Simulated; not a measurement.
# O8K4As4, a composed functional: a self-consistent calculation at fixed positions

Program: an electronic-structure code (development build), plane waves with its own PAW datasets. The cell is a slab in vacuum. It was generated, and needn't be a real material.

## Input

Lengths are in Å, energies in eV and positions fractional. Keys for the starting density, mixing and convergence are left out.

```yaml
crystal:
  lattice:
    - [8.870623, 0.0, 0.0]
    - [0.317018, 7.296033, 0.0]
    - [0.0, 0.0, 21.20644452]
  atoms:
    - { symbol: O, position: [0.560055, 0.05079, 0.56196989] }
    - { symbol: O, position: [0.011662, 0.918273, 0.57515391] }
    - { symbol: O, position: [0.375607, 0.438264, 0.44561989] }
    - { symbol: O, position: [0.822182, 0.557378, 0.46213073] }
    - { symbol: K, position: [0.612906, 0.384608, 0.54535691] }
    - { symbol: K, position: [0.952669, 0.58099, 0.59259031] }
    - { symbol: K, position: [0.444857, 0.093384, 0.43271974] }
    - { symbol: K, position: [0.774469, 0.886692, 0.48236566] }
    - { symbol: O, position: [0.45605, 0.741976, 0.51172594] }
    - { symbol: O, position: [0.952082, 0.240284, 0.51854793] }
    - { symbol: O, position: [0.774265, 0.238484, 0.40082155] }
    - { symbol: O, position: [0.277192, 0.752932, 0.40205282] }
    - { symbol: As, position: [0.456041, 0.847743, 0.59917845] }
    - { symbol: As, position: [0.102806, 0.106291, 0.53911745] }
    - { symbol: As, position: [0.31265, 0.615937, 0.47973125] }
    - { symbol: As, position: [0.915409, 0.358149, 0.44320595] }
kpoints:
  mp_grid: { grid: [2, 3, 1], shift: [0.0, 0.0, 0.0] }
magnetization:
  spin_polarized: false
scf:
  occupations: { method: gaussian, width: 0.027 }
  lower_state_search: "off"
hamiltonian:
  pseudopotentials: { kind: paw }
  xc: { exchange: r2scan, correlation: pbesol }
efield:
  axis: 3
  dipole_correction: true
basis:
  ecutwfc: 500
```

## Result

- Free energy: -30216.8730 eV per cell, -1888.5546 eV per atom (its zero depends on the PAW datasets)
- Energy extrapolated to zero smearing: -30216.8649 eV per cell
- Valence electrons: 144
- k-points at the start of the run: 4
- Spin: not polarised

Electrons near each atom are the smooth valence density's integral over a sphere (radii in Å: O 0.95, K 1.40, As 1.40). The spheres may overlap, only waves up to 11 Å⁻¹ are summed, and the values aren't ionic charges.

| Atom | Electrons |
|---|---|
| O 1 | 5.56 |
| O 2 | 5.63 |
| O 3 | 5.89 |
| O 4 | 5.77 |
| K 5 | 7.84 |
| K 6 | 7.82 |
| K 7 | 7.81 |
| K 8 | 7.85 |
| O 9 | 5.76 |
| O 10 | 5.90 |
| O 11 | 5.59 |
| O 12 | 5.45 |
| As 13 | 13.93 |
| As 14 | 14.88 |
| As 15 | 15.84 |
| As 16 | 15.31 |

Long-wave Fourier components of the smooth valence density, as its integral over the cell times exp(-iG·r), in electrons:

| h k l | d, Å | Re | Im |
|---|---|---|---|
| 0 0 1 | 21.206 | -132 | 3.39 |
| 0 0 2 | 10.603 | 99.2 | -4.75 |
| 1 0 0 | 8.862 | -1.90 | -2.19 |
| 1 0 1 | 8.177 | 2.12 | 0.36 |
| 1 0 -1 | 8.177 | -0.51 | 3.69 |
| 0 1 0 | 7.296 | 0.10 | 1.72 |
| 0 0 3 | 7.069 | -57.0 | 3.19 |
| 0 1 1 | 6.899 | -8.46 | 10.1 |
| 0 1 -1 | 6.899 | 10.5 | -10.7 |
| 1 0 2 | 6.800 | -0.33 | 0.47 |
| 1 0 -2 | 6.800 | 4.04 | -3.76 |
| 0 1 2 | 6.011 | 10.8 | -21.8 |
| 0 1 -2 | 6.011 | -18.5 | 15.9 |
| 1 1 0 | 5.757 | 12.2 | -27.0 |

This state isn't known to be the ground state.
